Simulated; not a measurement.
# S8Cs2Nd4Cu2, PBE: a self-consistent calculation at fixed positions

Program: an electronic-structure code (development build), plane waves with its own PAW datasets. The cell is a known structure type with other elements put in, then strained and with its atoms displaced. It was generated, and needn't be a real material.

## Input

Lengths are in Å, energies in eV and positions fractional. Keys for the starting density, mixing and convergence are left out.

```yaml
crystal:
  lattice:
    - [4.117652, 0.001665, -0.001033]
    - [2.055976, -7.050021, -0.007824]
    - [0.003539, -0.014625, -14.071442]
  atoms:
    - { symbol: S, position: [0.988381, 0.007768, 0.999039] }
    - { symbol: S, position: [0.984921, 0.997158, 0.510397] }
    - { symbol: Cs, position: [0.093652, 0.786705, 0.751502] }
    - { symbol: Cs, position: [0.881806, 0.21017, 0.245623] }
    - { symbol: Nd, position: [0.357236, 0.268677, 0.938109] }
    - { symbol: Nd, position: [0.652715, 0.7266, 0.440369] }
    - { symbol: Nd, position: [0.621471, 0.724857, 0.065659] }
    - { symbol: Nd, position: [0.380383, 0.268146, 0.561167] }
    - { symbol: S, position: [0.231576, 0.492993, 0.388969] }
    - { symbol: S, position: [0.724826, 0.511215, 0.890286] }
    - { symbol: S, position: [0.738847, 0.513302, 0.612187] }
    - { symbol: S, position: [0.257141, 0.485869, 0.109256] }
    - { symbol: S, position: [0.416872, 0.158249, 0.750723] }
    - { symbol: S, position: [0.586993, 0.854188, 0.24908] }
    - { symbol: Cu, position: [0.828245, 0.319314, 0.750883] }
    - { symbol: Cu, position: [0.141737, 0.679214, 0.250204] }
kpoints:
  mp_grid: { grid: [5, 3, 2], shift: [0.5, 0.5, 0.5] }
magnetization:
  spin_polarized: false
scf:
  occupations: { method: fermi_dirac }
  lower_state_search: "off"
hamiltonian:
  pseudopotentials: { kind: paw }
  xc: pbe
basis:
  ecutwfc: 420
```

## Result

- Free energy: -61151.6578 eV per cell, -3821.9786 eV per atom (its zero depends on the PAW datasets)
- Energy extrapolated to zero smearing: -61150.3709 eV per cell
- Valence electrons: 160
- k-points at the start of the run: 15
- Spin: not polarised

Electrons near each atom are the smooth valence density's integral over a sphere (radii in Å: S 1.32, Cs 1.40, Nd 1.40, Cu 1.40). The spheres may overlap, only waves up to 11 Å⁻¹ are summed, and the values aren't ionic charges.

| Atom | Electrons |
|---|---|
| S 1 | 5.30 |
| S 2 | 5.31 |
| Cs 3 | 6.72 |
| Cs 4 | 6.72 |
| Nd 5 | 11.52 |
| Nd 6 | 11.52 |
| Nd 7 | 11.52 |
| Nd 8 | 11.51 |
| S 9 | 5.44 |
| S 10 | 5.42 |
| S 11 | 5.42 |
| S 12 | 5.44 |
| S 13 | 5.44 |
| S 14 | 5.43 |
| Cu 15 | 18.64 |
| Cu 16 | 18.62 |

Long-wave Fourier components of the smooth valence density, as its integral over the cell times exp(-iG·r), in electrons:

| h k l | d, Å | Re | Im |
|---|---|---|---|
| 0 0 1 | 14.071 | 0.35 | 0.30 |
| 0 1 0 | 7.051 | -22.6 | -0.44 |
| 0 0 2 | 7.036 | -12.9 | -1.22 |
| 0 1 1 | 6.309 | 43.2 | -0.60 |
| 0 1 -1 | 6.298 | -43.4 | -1.32 |
| 0 1 2 | 4.986 | 8.64 | -0.79 |
| 0 1 -2 | 4.975 | 8.12 | 0.41 |
| 0 0 3 | 4.691 | -1.73 | 0.76 |
| 1 0 0 | 3.954 | 2.69 | 3.39 |
| 1 1 0 | 3.952 | 1.78 | 3.20 |
| 0 1 3 | 3.909 | 3.86 | 1.23 |
| 0 1 -3 | 3.902 | -4.22 | -2.07 |
| 1 0 -1 | 3.806 | 16.3 | 0.85 |
| 1 0 1 | 3.806 | -17.9 | -4.50 |

This state isn't known to be the ground state.
